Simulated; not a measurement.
# Ti4O12Th2, PBE +U: a self-consistent calculation at fixed positions

Program: an electronic-structure code (development build), plane waves with its own PAW datasets. The cell matches entry 2310475 of the Crystallography Open Database, at 0.979 times its volume per atom.

## Input

Lengths are in Å, energies in eV and positions fractional. Keys for the starting density, mixing and convergence are left out.

```yaml
crystal:
  lattice:
    - [9.75353047, 3.79734275, 0.0]
    - [4.87676523, -1.89867138, 0.0]
    - [3.37026086, 0.0, -6.12036519]
  atoms:
    - { symbol: Ti, position: [0.411, 0.822, 0.6055] }
    - { symbol: Ti, position: [0.911, 0.822, 0.6055] }
    - { symbol: Ti, position: [0.089, 0.178, 0.3945] }
    - { symbol: Ti, position: [0.589, 0.178, 0.3945] }
    - { symbol: O, position: [0.149, 0.298, 0.589] }
    - { symbol: O, position: [0.649, 0.298, 0.589] }
    - { symbol: O, position: [0.351, 0.702, 0.411] }
    - { symbol: O, position: [0.851, 0.702, 0.411] }
    - { symbol: Th, position: [0.0, 0.0, 0.0] }
    - { symbol: Th, position: [0.5, 0.0, 0.0] }
    - { symbol: O, position: [0.487, 0.974, 0.686] }
    - { symbol: O, position: [0.987, 0.974, 0.686] }
    - { symbol: O, position: [0.013, 0.026, 0.314] }
    - { symbol: O, position: [0.513, 0.026, 0.314] }
    - { symbol: O, position: [0.33, 0.66, 0.883] }
    - { symbol: O, position: [0.83, 0.66, 0.883] }
    - { symbol: O, position: [0.17, 0.34, 0.117] }
    - { symbol: O, position: [0.67, 0.34, 0.117] }
kpoints:
  mp_grid: { grid: [3, 5, 3], shift: [0.0, 0.5, 0.5] }
magnetization:
  spin_polarized: true
scf:
  occupations: { method: fermi_dirac }
hamiltonian:
  pseudopotentials: { kind: paw }
  xc: pbe
  hubbard:
    projectors: all-electron-ortho-atomic
    sites: [{ species: Ti, l: d, u_eff: 2.6 }]
basis:
  ecutwfc: 420
```

## Result

- Free energy: -43295.6595 eV per cell, -2405.3144 eV per atom (its zero depends on the PAW datasets)
- Energy extrapolated to zero smearing: -43295.6595 eV per cell
- Valence electrons: 144
- k-points at the start of the run: 23
- Spin: collinear, with every site's spin moment under 0.01 μB

Electrons near each atom are the smooth valence density's integral over a sphere (radii in Å: Ti 1.40, O 0.95, Th 1.40). The spheres may overlap, only waves up to 11 Å⁻¹ are summed, and the values aren't ionic charges.

| Atom | Electrons |
|---|---|
| Ti 1 | 12.27 |
| Ti 2 | 12.27 |
| Ti 3 | 12.27 |
| Ti 4 | 12.27 |
| O 5 | 5.78 |
| O 6 | 5.78 |
| O 7 | 5.78 |
| O 8 | 5.78 |
| Th 9 | 8.65 |
| Th 10 | 8.65 |
| O 11 | 5.80 |
| O 12 | 5.80 |
| O 13 | 5.80 |
| O 14 | 5.80 |
| O 15 | 5.80 |
| O 16 | 5.80 |
| O 17 | 5.80 |
| O 18 | 5.80 |

Long-wave Fourier components of the smooth valence density, as its integral over the cell times exp(-iG·r), in electrons:

| h k l | d, Å | Re | Im |
|---|---|---|---|
| 0 0 1 | 6.120 | -26.0 | 0.00 |
| 2 1 1 | 4.735 | 14.9 | 0.00 |
| 2 1 0 | 4.272 | -15.1 | 0.00 |
| 2 0 0 | 3.470 | 26.7 | 0.00 |
| 0 1 0 | 3.470 | 26.7 | 0.00 |
| 2 1 2 | 3.375 | 39.9 | 0.00 |
| 2 0 1 | 3.310 | -32.4 | 0.00 |
| 0 1 1 | 3.310 | -32.4 | 0.00 |
| 0 0 2 | 3.060 | 12.1 | 0.00 |
| 2 1 -1 | 2.906 | 34.3 | 0.00 |
| 2 0 -1 | 2.793 | 6.82 | 0.00 |
| 0 1 -1 | 2.793 | 6.82 | 0.00 |
| 2 0 2 | 2.557 | -9.69 | 0.00 |
| 0 1 2 | 2.557 | -9.69 | 0.00 |

This state isn't known to be the ground state.
